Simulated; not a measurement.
# TeF2Yb2, r2SCAN: a self-consistent calculation at fixed positions

Program: an electronic-structure code (development build), plane waves with its own PAW datasets. The cell is a slab in vacuum. It was generated, and needn't be a real material.

## Input

Lengths are in Å, energies in eV and positions fractional. Keys for the starting density, mixing and convergence are left out.

```yaml
crystal:
  lattice:
    - [5.591465, 0.0, 0.0]
    - [0.274239, 6.916858, 0.0]
    - [0.0, 0.0, 18.91075174]
  atoms:
    - { symbol: Te, position: [0.775609, 0.101116, 0.47656993] }
    - { symbol: F, position: [0.525298, 0.5445, 0.49449316] }
    - { symbol: F, position: [0.989239, 0.626279, 0.48569417] }
    - { symbol: Yb, position: [0.253369, 0.336396, 0.44947975] }
    - { symbol: Yb, position: [0.28843, 0.841698, 0.55052025] }
kpoints:
  mp_grid: { grid: [3, 3, 1], shift: [0.0, 0.0, 0.0] }
magnetization:
  spin_polarized: false
scf:
  occupations: { method: fermi_dirac }
  lower_state_search: standard
hamiltonian:
  pseudopotentials: { kind: paw }
  xc: r2scan
efield:
  axis: 3
  dipole_correction: true
  amplitude: -0.066
basis:
  ecutwfc: 500
```

## Result

- Free energy: -36229.6681 eV per cell, -7245.9336 eV per atom (its zero depends on the PAW datasets)
- Energy extrapolated to zero smearing: -36229.5790 eV per cell
- Valence electrons: 78
- k-points at the start of the run: 5
- Spin: not polarised

Electrons near each atom are the smooth valence density's integral over a sphere (radii in Å: Te 1.40, F 0.96, Yb 1.40). The spheres may overlap, only waves up to 11 Å⁻¹ are summed, and the values aren't ionic charges.

| Atom | Electrons |
|---|---|
| Te 1 | 14.07 |
| F 2 | 6.68 |
| F 3 | 6.65 |
| Yb 4 | 21.89 |
| Yb 5 | 21.86 |

Long-wave Fourier components of the smooth valence density, as its integral over the cell times exp(-iG·r), in electrons:

| h k l | d, Å | Re | Im |
|---|---|---|---|
| 0 0 1 | 18.911 | -74.6 | -3.22 |
| 0 0 2 | 9.455 | 65.1 | 6.17 |
| 0 1 0 | 6.917 | 0.86 | -2.18 |
| 0 1 1 | 6.496 | -12.4 | 7.95 |
| 0 1 -1 | 6.496 | 11.3 | -3.97 |
| 0 0 3 | 6.304 | -51.2 | -8.56 |
| 1 0 0 | 5.587 | -3.06 | -25.5 |
| 0 1 2 | 5.583 | 21.8 | -12.5 |
| 0 1 -2 | 5.583 | -22.2 | 9.59 |
| 1 0 1 | 5.358 | 4.71 | 21.5 |
| 1 0 -1 | 5.358 | 0.96 | 25.7 |
| 1 0 2 | 4.810 | -5.72 | -14.2 |
| 1 0 -2 | 4.810 | 1.31 | -22.0 |
| 0 0 4 | 4.728 | 35.3 | 10.2 |

This state isn't known to be the ground state.
